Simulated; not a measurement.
# Pr6I2Te, r2SCAN: a self-consistent calculation at fixed positions

Program: an electronic-structure code (development build), plane waves with its own PAW datasets. The cell is a known structure type with other elements put in, at an estimated volume. It was generated, and needn't be a real material.

## Input

Lengths are in Å, energies in eV and positions fractional. Keys for the starting density, mixing and convergence are left out.

```yaml
crystal:
  lattice:
    - [0.0, 5.47837883, 5.47837883]
    - [5.47837883, 0.0, 5.47837883]
    - [5.47837883, 5.47837883, 0.0]
  atoms:
    - { symbol: Pr, position: [0.75, 0.25, 0.25] }
    - { symbol: Pr, position: [0.25, 0.75, 0.25] }
    - { symbol: Pr, position: [0.25, 0.75, 0.75] }
    - { symbol: Pr, position: [0.75, 0.25, 0.75] }
    - { symbol: Pr, position: [0.25, 0.25, 0.75] }
    - { symbol: Pr, position: [0.75, 0.75, 0.25] }
    - { symbol: I, position: [0.25, 0.25, 0.25] }
    - { symbol: I, position: [0.75, 0.75, 0.75] }
    - { symbol: Te, position: [0.0, 0.0, 0.0] }
kpoints:
  mp_grid: { grid: [3, 3, 3], shift: [0.0, 0.0, 0.0] }
magnetization:
  spin_polarized: false
scf:
  occupations: { method: fermi_dirac, width: 0.011 }
hamiltonian:
  pseudopotentials: { kind: paw }
  xc: r2scan
basis:
  ecutwfc: 500
```

## Result

- Free energy: -63733.5645 eV per cell, -7081.5072 eV per atom (its zero depends on the PAW datasets)
- Energy extrapolated to zero smearing: -63733.5529 eV per cell
- Valence electrons: 128
- k-points at the start of the run: 14 (the crystal's symmetry wasn't imposed)
- Spin: not polarised

Electrons near each atom are the smooth valence density's integral over a sphere (radii in Å: Pr 1.40, I 1.40, Te 1.40). The spheres may overlap, only waves up to 11 Å⁻¹ are summed, and the values aren't ionic charges.

| Atom | Electrons |
|---|---|
| Pr 1 | 10.50 |
| Pr 2 | 10.50 |
| Pr 3 | 10.50 |
| Pr 4 | 10.50 |
| Pr 5 | 10.50 |
| Pr 6 | 10.50 |
| I 7 | 14.99 |
| I 8 | 14.99 |
| Te 9 | 14.81 |

Long-wave Fourier components of the smooth valence density, as its integral over the cell times exp(-iG·r), in electrons:

| h k l | d, Å | Re | Im |
|---|---|---|---|
| 0 0 1 | 6.326 | 14.0 | 0.00 |
| 0 1 0 | 6.326 | 14.0 | 0.00 |
| 1 0 0 | 6.326 | 14.0 | 0.00 |
| 1 1 1 | 6.326 | 14.0 | 0.00 |
| 0 1 1 | 5.478 | 4.71 | 0.00 |
| 1 0 1 | 5.478 | 4.71 | 0.00 |
| 1 1 0 | 5.478 | 4.71 | 0.00 |
| 0 1 -1 | 3.874 | 21.0 | 0.00 |
| 1 0 -1 | 3.874 | 21.0 | 0.00 |
| 1 1 2 | 3.874 | 21.0 | 0.00 |
| 1 2 1 | 3.874 | 21.0 | 0.00 |
| 1 -1 0 | 3.874 | 21.0 | 0.00 |
| 2 1 1 | 3.874 | 21.0 | 0.00 |
| 1 1 -1 | 3.304 | 10.1 | 0.00 |

This state isn't known to be the ground state.
